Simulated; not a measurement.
# CmO, PBE: a self-consistent calculation at fixed positions

Program: an electronic-structure code (development build), plane waves with its own PAW datasets. The cell matches entry 1528054 of the Crystallography Open Database, at 1.008 times its volume per atom.

## Input

Lengths are in Å, energies in eV and positions fractional. Keys for the starting density, mixing and convergence are left out.

```yaml
crystal:
  lattice:
    - [0.0, 2.55249, 2.55249]
    - [2.55249, 0.0, 2.55249]
    - [2.55249, 2.55249, 0.0]
  atoms:
    - { symbol: Cm, position: [0.0, 0.0, 0.0] }
    - { symbol: O, position: [0.5, 0.5, 0.5] }
kpoints:
  mp_grid: { grid: [6, 6, 6], shift: [0.0, 0.0, 0.0] }
magnetization:
  spin_polarized: false
scf:
  occupations: { method: fermi_dirac }
  lower_state_search: "off"
hamiltonian:
  pseudopotentials: { kind: paw }
  xc: pbe
basis:
  ecutwfc: 420
```

## Result

- Free energy: -16760.1846 eV per cell, -8380.0923 eV per atom (its zero depends on the PAW datasets)
- Energy extrapolated to zero smearing: -16759.9357 eV per cell
- Valence electrons: 24
- k-points at the start of the run: 16
- Spin: not polarised

Electrons near each atom are the smooth valence density's integral over a sphere (radii in Å: Cm 1.40, O 0.95). The spheres may overlap, only waves up to 11 Å⁻¹ are summed, and the values aren't ionic charges.

| Atom | Electrons |
|---|---|
| Cm 1 | 15.51 |
| O 2 | 5.58 |

Long-wave Fourier components of the smooth valence density, as its integral over the cell times exp(-iG·r), in electrons:

| h k l | d, Å | Re | Im |
|---|---|---|---|
| 0 1 0 | 2.947 | 5.08 | 0.00 |
| 1 0 0 | 2.947 | 5.08 | 0.00 |
| 0 0 1 | 2.947 | 5.08 | 0.00 |
| 1 1 1 | 2.947 | 5.08 | 0.00 |
| 0 1 1 | 2.553 | 12.0 | 0.00 |
| 1 0 1 | 2.553 | 12.0 | 0.00 |
| 1 1 0 | 2.553 | 12.0 | 0.00 |
| 0 1 -1 | 1.805 | 6.99 | 0.00 |
| 1 0 -1 | 1.805 | 6.99 | 0.00 |
| 1 2 1 | 1.805 | 6.99 | 0.00 |
| 1 -1 0 | 1.805 | 6.99 | 0.00 |
| 2 1 1 | 1.805 | 6.99 | 0.00 |
| 1 1 2 | 1.805 | 6.99 | 0.00 |
| 0 2 1 | 1.539 | 1.14 | 0.00 |

This state isn't known to be the ground state.
